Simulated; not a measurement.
# F6Br2, a composed functional: a self-consistent calculation at fixed positions

Program: an electronic-structure code (development build), plane waves with its own PAW datasets. The cell matches entry 1536698 of the Crystallography Open Database, at 0.983 times its volume per atom.

## Input

Lengths are in Å, energies in eV and positions fractional. Keys for the starting density, mixing and convergence are left out.

```yaml
crystal:
  lattice:
    - [2.64257029, 3.63198042, 0.0]
    - [2.64257029, -3.63198042, 0.0]
    - [0.0, 0.0, -6.58678667]
  atoms:
    - { symbol: F, position: [0.1177, 0.8823, 0.032] }
    - { symbol: F, position: [0.8823, 0.1177, 0.532] }
    - { symbol: F, position: [0.5642, 0.4358, 0.7832] }
    - { symbol: F, position: [0.4358, 0.5642, 0.2832] }
    - { symbol: F, position: [0.2412, 0.7588, 0.6948] }
    - { symbol: F, position: [0.7588, 0.2412, 0.1948] }
    - { symbol: Br, position: [0.3415, 0.6585, 0.928] }
    - { symbol: Br, position: [0.6585, 0.3415, 0.428] }
kpoints:
  mp_grid: { grid: [4, 4, 3], shift: [0.0, 0.0, 0.5] }
magnetization:
  spin_polarized: false
scf:
  occupations: { method: fermi_dirac, width: 0.1045 }
  lower_state_search: "off"
hamiltonian:
  pseudopotentials: { kind: paw }
  xc: { exchange: r2scan, correlation: pbesol }
basis:
  ecutwfc: 500
```

## Result

- Free energy: -10454.9882 eV per cell, -1306.8735 eV per atom (its zero depends on the PAW datasets)
- Energy extrapolated to zero smearing: -10454.9882 eV per cell
- Valence electrons: 56
- k-points at the start of the run: 14
- Spin: not polarised

Electrons near each atom are the smooth valence density's integral over a sphere (radii in Å: F 0.96, Br 1.40). The spheres may overlap, only waves up to 11 Å⁻¹ are summed, and the values aren't ionic charges.

| Atom | Electrons |
|---|---|
| F 1 | 6.75 |
| F 2 | 6.75 |
| F 3 | 6.74 |
| F 4 | 6.74 |
| F 5 | 6.77 |
| F 6 | 6.77 |
| Br 7 | 7.16 |
| Br 8 | 7.16 |

Long-wave Fourier components of the smooth valence density, as its integral over the cell times exp(-iG·r), in electrons:

| h k l | d, Å | Re | Im |
|---|---|---|---|
| 0 1 0 | 4.274 | -5.98 | 0.00 |
| 1 0 0 | 4.274 | -5.98 | 0.00 |
| 1 -1 0 | 3.632 | -5.06 | 0.00 |
| 0 1 1 | 3.585 | -7.21 | 7.84 |
| 0 1 -1 | 3.585 | 7.21 | 7.84 |
| 1 0 1 | 3.585 | 7.21 | -7.84 |
| 1 0 -1 | 3.585 | -7.21 | -7.84 |
| 0 0 2 | 3.293 | -4.76 | -2.29 |
| 1 -1 1 | 3.180 | 4.61 | -7.38 |
| 1 -1 -1 | 3.180 | -4.61 | -7.38 |
| 1 1 0 | 2.643 | 33.4 | 0.00 |
| 0 1 2 | 2.609 | 13.4 | -8.60 |
| 0 1 -2 | 2.609 | 13.4 | 8.60 |
| 1 0 2 | 2.609 | 13.4 | -8.60 |

This state isn't known to be the ground state.
